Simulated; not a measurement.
# I2C2O4H4Cl, PBE: a self-consistent calculation at fixed positions

Program: an electronic-structure code (development build), plane waves with its own PAW datasets. The cell is a crystal's, with a point defect. It was generated, and needn't be a real material.

## Input

Lengths are in Å, energies in eV and positions fractional. Keys for the starting density, mixing and convergence are left out.

```yaml
crystal:
  lattice:
    - [3.290671, 3.495383, 0.043293]
    - [3.281141, -3.486305, 0.048631]
    - [-0.097518, 0.005394, -6.974013]
  atoms:
    - { symbol: I, position: [0.533135, 0.453747, 0.737534] }
    - { symbol: I, position: [0.446985, 0.512494, 0.248817] }
    - { symbol: C, position: [0.026519, 0.97756, 0.031195] }
    - { symbol: C, position: [0.019762, 0.002131, 0.493859] }
    - { symbol: O, position: [0.695077, 0.303588, 0.944577] }
    - { symbol: O, position: [0.30968, 0.661619, 0.430924] }
    - { symbol: O, position: [0.311136, 0.679452, 0.053941] }
    - { symbol: O, position: [0.678135, 0.330113, 0.563839] }
    - { symbol: H, position: [0.231446, 0.202614, 0.764004] }
    - { symbol: H, position: [0.778241, 0.822285, 0.249866] }
    - { symbol: H, position: [0.179201, 0.262306, 0.264103] }
    - { symbol: H, position: [0.834981, 0.744731, 0.755389] }
    - { symbol: Cl, position: [0.385924, 0.979247, 0.408475] }
kpoints:
  mp_grid: { grid: [4, 4, 3], shift: [0.0, 0.0, 0.0] }
magnetization:
  spin_polarized: false
scf:
  occupations: { method: fermi_dirac }
  lower_state_search: "off"
hamiltonian:
  pseudopotentials: { kind: paw }
  xc: pbe
basis:
  ecutwfc: 420
```

## Result

- Free energy: -18903.9093 eV per cell, -1454.1469 eV per atom (its zero depends on the PAW datasets)
- Energy extrapolated to zero smearing: -18903.8390 eV per cell
- Valence electrons: 77
- k-points at the start of the run: 26
- Spin: not polarised

Electrons near each atom are the smooth valence density's integral over a sphere (radii in Å: I 1.40, C 1.06, O 0.95, H 0.66, Cl 1.28). The spheres may overlap, only waves up to 11 Å⁻¹ are summed, and the values aren't ionic charges.

| Atom | Electrons |
|---|---|
| I 1 | 16.85 |
| I 2 | 16.81 |
| C 3 | 2.90 |
| C 4 | 3.24 |
| O 5 | 5.70 |
| O 6 | 6.29 |
| O 7 | 5.80 |
| O 8 | 6.17 |
| H 9 | 0.60 |
| H 10 | 0.53 |
| H 11 | 0.67 |
| H 12 | 0.57 |
| Cl 13 | 7.22 |

Long-wave Fourier components of the smooth valence density, as its integral over the cell times exp(-iG·r), in electrons:

| h k l | d, Å | Re | Im |
|---|---|---|---|
| 0 0 1 | 6.972 | -5.70 | -4.19 |
| 1 0 0 | 4.791 | -30.1 | -5.74 |
| 0 1 0 | 4.778 | -23.3 | -2.27 |
| 1 0 -1 | 3.985 | 18.7 | 1.35 |
| 0 1 -1 | 3.981 | -13.3 | 2.72 |
| 1 0 1 | 3.914 | -11.0 | 3.04 |
| 0 1 1 | 3.902 | 9.09 | -1.98 |
| 1 -1 0 | 3.491 | 11.6 | -3.72 |
| 0 0 2 | 3.486 | -4.50 | 1.56 |
| 1 1 0 | 3.285 | 39.0 | 1.46 |
| 1 -1 1 | 3.123 | 14.0 | 2.81 |
| 1 -1 -1 | 3.119 | -13.4 | 1.67 |
| 1 1 -1 | 3.004 | 0.42 | 1.07 |
| 1 1 1 | 2.940 | 2.07 | 2.94 |

This state isn't known to be the ground state.
